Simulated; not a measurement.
# Re4N8, PBE: a self-consistent calculation at fixed positions

Program: an electronic-structure code (development build), plane waves with its own PAW datasets. The cell is disordered. It was generated, and needn't be a real material.

## Input

Lengths are in Å, energies in eV and positions fractional. Keys for the starting density, mixing and convergence are left out.

```yaml
crystal:
  lattice:
    - [4.404546, 0.618549, -0.258895]
    - [0.802928, 4.658093, -0.469408]
    - [0.109883, -0.043687, 5.41967]
  atoms:
    - { symbol: Re, position: [0.584825, 0.036457, 0.049272] }
    - { symbol: Re, position: [0.027037, 0.179776, 0.819068] }
    - { symbol: Re, position: [0.113951, 0.037141, 0.331807] }
    - { symbol: Re, position: [0.673219, 0.893462, 0.562194] }
    - { symbol: "N", position: [0.60664, 0.486879, 0.080907] }
    - { symbol: "N", position: [0.565103, 0.501031, 0.773558] }
    - { symbol: "N", position: [0.774277, 0.418262, 0.515298] }
    - { symbol: "N", position: [0.214782, 0.436941, 0.178753] }
    - { symbol: "N", position: [0.957475, 0.635708, 0.949554] }
    - { symbol: "N", position: [0.39386, 0.351667, 0.537103] }
    - { symbol: "N", position: [0.44473, 0.598399, 0.359889] }
    - { symbol: "N", position: [0.273732, 0.745713, 0.934481] }
kpoints:
  mp_grid: { grid: [4, 4, 4], shift: [0.0, 0.0, 0.0] }
magnetization:
  spin_polarized: false
scf:
  occupations: { method: fermi_dirac }
  lower_state_search: "off"
hamiltonian:
  pseudopotentials: { kind: paw }
  xc: pbe
basis:
  ecutwfc: 420
```

## Result

- Free energy: -46515.7199 eV per cell, -3876.3100 eV per atom (its zero depends on the PAW datasets)
- Energy extrapolated to zero smearing: -46515.6095 eV per cell
- Valence electrons: 100
- k-points at the start of the run: 36
- Spin: not polarised

Electrons near each atom are the smooth valence density's integral over a sphere (radii in Å: Re 1.40, N 1.02). The spheres may overlap, only waves up to 11 Å⁻¹ are summed, and the values aren't ionic charges.

| Atom | Electrons |
|---|---|
| Re 1 | 14.09 |
| Re 2 | 14.09 |
| Re 3 | 13.95 |
| Re 4 | 13.94 |
| N 5 | 4.91 |
| N 6 | 5.08 |
| N 7 | 5.06 |
| N 8 | 4.83 |
| N 9 | 4.86 |
| N 10 | 4.88 |
| N 11 | 5.09 |
| N 12 | 4.97 |

Long-wave Fourier components of the smooth valence density, as the integral over the cell of the density times exp(-iG·r), in electrons:

| h k l | d, Å | Re | Im |
|---|---|---|---|
| 0 0 1 | 5.392 | 2.52 | 0.81 |
| 0 1 0 | 4.497 | 11.6 | -6.00 |
| 1 0 0 | 4.237 | -4.23 | 3.63 |
| 1 1 0 | 3.703 | 1.80 | -6.30 |
| 0 1 -1 | 3.629 | -3.07 | 0.61 |
| 1 0 -1 | 3.344 | 9.61 | -6.10 |
| 1 0 1 | 3.319 | -7.24 | 0.23 |
| 0 1 1 | 3.301 | 0.33 | -3.79 |
| 1 1 -1 | 3.182 | -4.07 | 5.41 |
| 1 1 1 | 2.937 | 2.25 | 1.71 |
| 1 -1 0 | 2.698 | 8.65 | 8.83 |
| 0 0 2 | 2.696 | 8.80 | 3.39 |
| 1 -1 1 | 2.465 | -15.3 | -1.87 |
| 0 1 -2 | 2.417 | 0.87 | 4.71 |

This state isn't known to be the ground state.
